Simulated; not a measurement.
# Yb2Mg6, r2SCAN: a self-consistent calculation at fixed positions

Program: an electronic-structure code (development build), plane waves with its own PAW datasets. The cell is a known structure type with other elements put in, at an estimated volume. It was generated, and needn't be a real material.

## Input

Lengths are in Å, energies in eV and positions fractional. Keys for the starting density, mixing and convergence are left out.

```yaml
crystal:
  lattice:
    - [3.564366, 3.564366, 7.128732]
    - [-3.564366, 3.564366, 0.0]
    - [3.564366, 3.564366, 0.0]
  atoms:
    - { symbol: Yb, position: [0.0, 0.0, 0.0], spin: 1.0 }
    - { symbol: Yb, position: [0.5, 0.5, 0.0], spin: 1.0 }
    - { symbol: Mg, position: [0.25, 0.0, 0.25] }
    - { symbol: Mg, position: [0.75, 0.5, 0.25] }
    - { symbol: Mg, position: [0.25, 0.5, 0.75] }
    - { symbol: Mg, position: [0.75, 0.0, 0.75] }
    - { symbol: Mg, position: [0.0, 0.5, 0.5] }
    - { symbol: Mg, position: [0.5, 0.0, 0.5] }
kpoints:
  mp_grid: { grid: [3, 4, 5], shift: [0.5, 0.0, 0.5] }
magnetization:
  spin_polarized: true
scf:
  occupations: { method: gaussian, width: 0.0137 }
hamiltonian:
  pseudopotentials: { kind: paw }
  xc: r2scan
basis:
  ecutwfc: 500
```

## Result

- Free energy: -39170.3967 eV per cell, -4896.2996 eV per atom (its zero depends on the PAW datasets)
- Energy extrapolated to zero smearing: -39170.3965 eV per cell
- Valence electrons: 108
- k-points at the start of the run: 24
- Spin: collinear
- Total spin moment of the cell: about 0.1 μB

Electrons near each atom are the smooth valence density's integral over a sphere (radii in Å: Yb 1.40, Mg 1.40). The spheres may overlap, only waves up to 11 Å⁻¹ are summed, and the values aren't ionic charges. The spin moments are the program's own, from other spheres that don't overlap.

| Atom | Electrons | Spin moment, μB |
|---|---|---|
| Yb 1 | 22.11 | 0.05 |
| Yb 2 | 22.11 | 0.05 |
| Mg 3 | 9.00 | 0.00 |
| Mg 4 | 9.00 | 0.00 |
| Mg 5 | 9.00 | 0.00 |
| Mg 6 | 9.00 | 0.00 |
| Mg 7 | 8.95 | 0.00 |
| Mg 8 | 8.95 | 0.00 |

Long-wave Fourier components of the smooth valence density, as its integral over the cell times exp(-iG·r), in electrons:

| h k l | d, Å | Re | Im |
|---|---|---|---|
| 0 0 1 | 4.116 | 22.1 | 0.00 |
| 1 1 0 | 4.116 | 22.1 | 0.00 |
| 1 -1 0 | 4.116 | 22.1 | 0.00 |
| 2 0 1 | 4.116 | 22.1 | 0.00 |
| 1 1 1 | 3.564 | 20.7 | 0.00 |
| 1 -1 1 | 3.564 | 20.7 | 0.00 |
| 2 0 0 | 3.564 | 20.7 | 0.00 |
| 0 2 0 | 2.520 | 68.3 | 0.00 |
| 1 1 -1 | 2.520 | 68.3 | 0.00 |
| 1 -1 -1 | 2.520 | 68.3 | 0.00 |
| 2 0 2 | 2.520 | 68.3 | 0.00 |
| 3 1 1 | 2.520 | 68.3 | 0.00 |
| 3 -1 1 | 2.520 | 68.3 | 0.00 |
| 0 2 1 | 2.149 | 13.8 | 0.00 |

This state isn't known to be the ground state.
